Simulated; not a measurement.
# Zn6Mo2B8, r2SCAN: a self-consistent calculation at fixed positions

Program: an electronic-structure code (development build), plane waves with its own PAW datasets. The cell is a known structure type with other elements put in, at an estimated volume. It was generated, and needn't be a real material.

## Input

Lengths are in Å, energies in eV and positions fractional. Keys for the starting density, mixing and convergence are left out.

```yaml
crystal:
  lattice:
    - [6.288715, 0.0, 0.0]
    - [0.0, 5.447531, 0.0]
    - [0.0, 0.0, 5.100399]
  atoms:
    - { symbol: Zn, position: [0.2512, 0.8455, 0.6592] }
    - { symbol: Zn, position: [0.2488, 0.1545, 0.1592] }
    - { symbol: Zn, position: [0.7488, 0.8455, 0.6592] }
    - { symbol: Zn, position: [0.7512, 0.1545, 0.1592] }
    - { symbol: Zn, position: [0.0, 0.3205, 0.6775] }
    - { symbol: Zn, position: [0.5, 0.6795, 0.1775] }
    - { symbol: Mo, position: [0.0, 0.674, 0.16] }
    - { symbol: Mo, position: [0.5, 0.326, 0.66] }
    - { symbol: B, position: [0.752, 0.842, 0.025] }
    - { symbol: B, position: [0.748, 0.158, 0.525] }
    - { symbol: B, position: [0.248, 0.842, 0.025] }
    - { symbol: B, position: [0.252, 0.158, 0.525] }
    - { symbol: B, position: [0.0, 0.295, 0.104] }
    - { symbol: B, position: [0.5, 0.705, 0.604] }
    - { symbol: B, position: [0.0, 0.68, 0.59] }
    - { symbol: B, position: [0.5, 0.32, 0.09] }
kpoints:
  mp_grid: { grid: [3, 4, 4], shift: [0.5, 0.5, 0.5] }
magnetization:
  spin_polarized: false
scf:
  occupations: { method: cold, width: 0.0582 }
  lower_state_search: "off"
hamiltonian:
  pseudopotentials: { kind: paw }
  xc: r2scan
basis:
  ecutwfc: 500
```

## Result

- Free energy: -31114.8521 eV per cell, -1944.6783 eV per atom (its zero depends on the PAW datasets)
- Energy extrapolated to zero smearing: -31114.8532 eV per cell
- Valence electrons: 124
- k-points at the start of the run: 8
- Spin: not polarised

Electrons near each atom are the smooth valence density's integral over a sphere (radii in Å: Zn 1.40, Mo 1.40, B 1.15). The spheres may overlap, only waves up to 11 Å⁻¹ are summed, and the values aren't ionic charges.

| Atom | Electrons |
|---|---|
| Zn 1 | 12.74 |
| Zn 2 | 12.74 |
| Zn 3 | 12.74 |
| Zn 4 | 12.74 |
| Zn 5 | 11.97 |
| Zn 6 | 11.97 |
| Mo 7 | 13.30 |
| Mo 8 | 13.30 |
| B 9 | 3.48 |
| B 10 | 3.48 |
| B 11 | 3.48 |
| B 12 | 3.48 |
| B 13 | 3.42 |
| B 14 | 3.42 |
| B 15 | 3.16 |
| B 16 | 3.16 |

Long-wave Fourier components of the smooth valence density, as its integral over the cell times exp(-iG·r), in electrons:

| h k l | d, Å | Re | Im |
|---|---|---|---|
| 0 1 0 | 5.447 | 6.11 | 0.00 |
| 1 1 0 | 4.117 | 0.00 | -0.22 |
| 1 -1 0 | 4.117 | 0.00 | 0.22 |
| 1 0 1 | 3.961 | 2.13 | 0.12 |
| 1 0 -1 | 3.961 | 2.13 | -0.12 |
| 0 1 1 | 3.723 | 0.29 | 0.26 |
| 0 1 -1 | 3.723 | -0.29 | 0.26 |
| 1 1 1 | 3.204 | -0.21 | -0.57 |
| 1 1 -1 | 3.204 | -0.21 | 0.57 |
| 1 -1 1 | 3.204 | -0.21 | -0.57 |
| 1 -1 -1 | 3.204 | -0.21 | 0.57 |
| 2 0 0 | 3.144 | -1.10 | 0.00 |
| 0 2 0 | 2.724 | -35.1 | 0.00 |
| 2 1 0 | 2.723 | -35.4 | 0.00 |

This state isn't known to be the ground state.
